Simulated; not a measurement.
# Pt2Cd4Ga2S8, PBE: a self-consistent calculation at fixed positions

Program: an electronic-structure code (development build), plane waves with its own PAW datasets. The cell is a known structure type with other elements put in, at an estimated volume. It was generated, and needn't be a real material.

## Input

Lengths are in Å, energies in eV and positions fractional. Keys for the starting density, mixing and convergence are left out.

```yaml
crystal:
  lattice:
    - [8.082791, 0.0, 0.0]
    - [0.0, 6.891052, 0.0]
    - [0.0, 0.0, 6.555407]
  atoms:
    - { symbol: Pt, position: [0.0, 0.33896, 0.50805] }
    - { symbol: Pt, position: [0.5, 0.66104, 0.00805] }
    - { symbol: Cd, position: [0.25226, 0.82638, 0.51089] }
    - { symbol: Cd, position: [0.24774, 0.17362, 0.01089] }
    - { symbol: Cd, position: [0.74774, 0.82638, 0.51089] }
    - { symbol: Cd, position: [0.75226, 0.17362, 0.01089] }
    - { symbol: Ga, position: [0.5, 0.32571, 0.50781] }
    - { symbol: Ga, position: [0.0, 0.67429, 0.00781] }
    - { symbol: S, position: [0.26431, 0.1725, 0.3949] }
    - { symbol: S, position: [0.23569, 0.8275, 0.8949] }
    - { symbol: S, position: [0.73569, 0.1725, 0.3949] }
    - { symbol: S, position: [0.76431, 0.8275, 0.8949] }
    - { symbol: S, position: [0.0, 0.6778, 0.3619] }
    - { symbol: S, position: [0.5, 0.3222, 0.8619] }
    - { symbol: S, position: [0.5, 0.6394, 0.3949] }
    - { symbol: S, position: [0.0, 0.3606, 0.8949] }
kpoints:
  mp_grid: { grid: [3, 3, 3], shift: [0.0, 0.0, 0.5] }
magnetization:
  spin_polarized: false
scf:
  occupations: { method: fermi_dirac, width: 0.0126 }
  lower_state_search: "off"
hamiltonian:
  pseudopotentials: { kind: paw }
  xc: pbe
basis:
  ecutwfc: 420
```

## Result

- Free energy: -72851.8068 eV per cell, -4553.2379 eV per atom (its zero depends on the PAW datasets)
- Energy extrapolated to zero smearing: -72851.7971 eV per cell
- Valence electrons: 190
- k-points at the start of the run: 8
- Spin: not polarised

Electrons near each atom are the smooth valence density's integral over a sphere (radii in Å: Pt 1.40, Cd 1.40, Ga 1.40, S 1.32). The spheres may overlap, only waves up to 11 Å⁻¹ are summed, and the values aren't ionic charges.

| Atom | Electrons |
|---|---|
| Pt 1 | 16.78 |
| Pt 2 | 16.78 |
| Cd 3 | 18.80 |
| Cd 4 | 18.80 |
| Cd 5 | 18.80 |
| Cd 6 | 18.80 |
| Ga 7 | 12.27 |
| Ga 8 | 12.27 |
| S 9 | 5.40 |
| S 10 | 5.40 |
| S 11 | 5.40 |
| S 12 | 5.40 |
| S 13 | 5.42 |
| S 14 | 5.42 |
| S 15 | 5.41 |
| S 16 | 5.41 |

Long-wave Fourier components of the smooth valence density, as its integral over the cell times exp(-iG·r), in electrons:

| h k l | d, Å | Re | Im |
|---|---|---|---|
| 0 1 0 | 6.891 | 4.13 | 0.00 |
| 1 1 0 | 5.244 | 0.00 | -3.96 |
| 1 -1 0 | 5.244 | 0.00 | 3.96 |
| 1 0 1 | 5.091 | -4.18 | -0.01 |
| 1 0 -1 | 5.091 | -4.18 | 0.01 |
| 0 1 1 | 4.750 | -1.22 | -13.3 |
| 0 1 -1 | 4.750 | 1.22 | -13.3 |
| 1 1 1 | 4.095 | 4.10 | -0.28 |
| 1 1 -1 | 4.095 | 4.10 | 0.28 |
| 1 -1 1 | 4.095 | 4.10 | -0.28 |
| 1 -1 -1 | 4.095 | 4.10 | 0.28 |
| 2 0 0 | 4.041 | -15.1 | 0.00 |
| 2 1 0 | 3.486 | -62.1 | 0.00 |
| 2 -1 0 | 3.486 | -62.1 | 0.00 |

This state isn't known to be the ground state.
